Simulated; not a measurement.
# Rh3In3Gd3, PBE: a self-consistent calculation at fixed positions

Program: an electronic-structure code (development build), plane waves with its own PAW datasets. The cell is strained, with displaced atoms. It was generated, and needn't be a real material.

## Input

Lengths are in Å, energies in eV and positions fractional. Keys for the starting density, mixing and convergence are left out.

```yaml
crystal:
  lattice:
    - [7.256997, -0.186986, 0.139187]
    - [-3.790433, 6.437344, -0.179046]
    - [0.073065, -0.066344, 3.907845]
  atoms:
    - { symbol: Rh, position: [0.326522, 0.676235, 0.015921] }
    - { symbol: Rh, position: [0.698287, 0.349165, 0.972182] }
    - { symbol: Rh, position: [0.001358, 0.003983, 0.523445] }
    - { symbol: In, position: [0.187433, 0.951576, 0.020995] }
    - { symbol: In, position: [0.770711, 0.743005, 0.03198] }
    - { symbol: In, position: [0.012589, 0.282022, 0.971702] }
    - { symbol: Gd, position: [0.595478, 0.998, 0.55105] }
    - { symbol: Gd, position: [0.394003, 0.418591, 0.503136] }
    - { symbol: Gd, position: [0.014906, 0.581786, 0.502492] }
kpoints:
  mp_grid: { grid: [3, 3, 5], shift: [0.5, 0.0, 0.0] }
magnetization:
  spin_polarized: true
scf:
  occupations: { method: gaussian, width: 0.1548 }
hamiltonian:
  pseudopotentials: { kind: paw }
  xc: pbe
basis:
  ecutwfc: 420
```

## Result

- Free energy: -64002.7952 eV per cell, -7111.4217 eV per atom (its zero depends on the PAW datasets)
- Energy extrapolated to zero smearing: -64002.7552 eV per cell
- Valence electrons: 144
- k-points at the start of the run: 23
- Spin: collinear
- Total spin moment of the cell: about 7.3 μB

Electrons near each atom are the smooth valence density's integral over a sphere (radii in Å: Rh 1.40, In 1.40, Gd 1.40). The spheres may overlap, only waves up to 11 Å⁻¹ are summed, and the values aren't ionic charges. The spin moments are the program's own, from other spheres that don't overlap.

| Atom | Electrons | Spin moment, μB |
|---|---|---|
| Rh 1 | 16.49 | -0.01 |
| Rh 2 | 16.39 | 0.00 |
| Rh 3 | 16.60 | 0.01 |
| In 4 | 11.88 | 0.00 |
| In 5 | 11.81 | 0.00 |
| In 6 | 11.88 | 0.01 |
| Gd 7 | 15.82 | 6.93 |
| Gd 8 | 15.80 | 6.96 |
| Gd 9 | 16.02 | -6.87 |

Long-wave Fourier components of the smooth valence density, as its integral over the cell times exp(-iG·r), in electrons:

| h k l | d, Å | Re | Im |
|---|---|---|---|
| 1 -1 0 | 6.431 | -3.44 | 3.22 |
| 0 1 0 | 6.335 | -4.03 | 4.71 |
| 1 0 0 | 6.158 | 10.8 | -1.58 |
| 0 0 1 | 3.904 | 2.75 | 5.90 |
| 1 -2 0 | 3.731 | 11.0 | 3.57 |
| 2 -1 0 | 3.623 | 15.4 | -12.7 |
| 1 1 0 | 3.571 | 15.5 | 5.92 |
| 1 -1 1 | 3.412 | -11.9 | -8.59 |
| 0 1 -1 | 3.373 | -15.0 | 0.75 |
| 1 0 1 | 3.320 | -5.97 | 1.99 |
| 0 1 1 | 3.276 | -2.55 | 6.69 |
| 1 0 -1 | 3.275 | 2.12 | 2.98 |
| 1 -1 -1 | 3.267 | -7.15 | -1.31 |
| 2 -2 0 | 3.216 | 17.7 | -4.48 |

This state isn't known to be the ground state.
